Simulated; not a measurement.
# InNLu3, a composed functional: a self-consistent calculation at fixed positions

Program: an electronic-structure code (development build), plane waves with its own PAW datasets. The cell is a known structure type with other elements put in, then strained and with its atoms displaced. It was generated, and needn't be a real material.

## Input

Lengths are in Å, energies in eV and positions fractional. Keys for the starting density, mixing and convergence are left out.

```yaml
crystal:
  lattice:
    - [4.624206, 0.019098, 0.092666]
    - [0.019098, 4.465986, -0.071105]
    - [0.092666, -0.071105, 4.683393]
  atoms:
    - { symbol: In, position: [0.981825, 0.011036, 0.060932] }
    - { symbol: "N", position: [0.480304, 0.483058, 0.480895] }
    - { symbol: Lu, position: [0.485027, 0.509802, 0.006889] }
    - { symbol: Lu, position: [0.008738, 0.436422, 0.495866] }
    - { symbol: Lu, position: [0.514066, 0.99674, 0.5295] }
kpoints:
  mp_grid: { grid: [4, 4, 4], shift: [0.5, 0.0, 0.5] }
magnetization:
  spin_polarized: false
scf:
  occupations: { method: fermi_dirac }
  lower_state_search: "off"
hamiltonian:
  pseudopotentials: { kind: paw }
  xc: { exchange: r2scan, correlation: pbe }
basis:
  ecutwfc: 500
```

## Result

- Free energy: -50225.5242 eV per cell, -10045.1048 eV per atom (its zero depends on the PAW datasets)
- Energy extrapolated to zero smearing: -50225.4910 eV per cell
- Valence electrons: 93
- k-points at the start of the run: 32
- Spin: not polarised

Electrons near each atom are the smooth valence density's integral over a sphere (radii in Å: In 1.40, N 1.02, Lu 1.40). The spheres may overlap, only waves up to 11 Å⁻¹ are summed, and the values aren't ionic charges.

| Atom | Electrons |
|---|---|
| In 1 | 11.71 |
| N 2 | 5.05 |
| Lu 3 | 23.03 |
| Lu 4 | 23.12 |
| Lu 5 | 23.13 |

Long-wave Fourier components of the smooth valence density, as its integral over the cell times exp(-iG·r), in electrons:

| h k l | d, Å | Re | Im |
|---|---|---|---|
| 0 0 1 | 4.679 | -15.4 | -1.95 |
| 1 0 0 | 4.621 | -14.9 | -0.63 |
| 0 1 0 | 4.464 | -13.2 | -7.51 |
| 1 0 1 | 3.356 | -7.15 | -6.62 |
| 0 1 -1 | 3.282 | -7.34 | 5.70 |
| 1 1 0 | 3.226 | -5.15 | -3.02 |
| 1 0 -1 | 3.224 | -6.95 | 4.59 |
| 1 -1 0 | 3.196 | -4.57 | 14.0 |
| 0 1 1 | 3.180 | -8.28 | 9.43 |
| 1 -1 1 | 2.703 | 49.6 | -11.4 |
| 1 1 1 | 2.662 | 49.5 | -1.74 |
| 1 1 -1 | 2.649 | 49.6 | 10.5 |
| 1 -1 -1 | 2.579 | 47.0 | 0.86 |
| 0 0 2 | 2.339 | 49.3 | -9.11 |

This state isn't known to be the ground state.
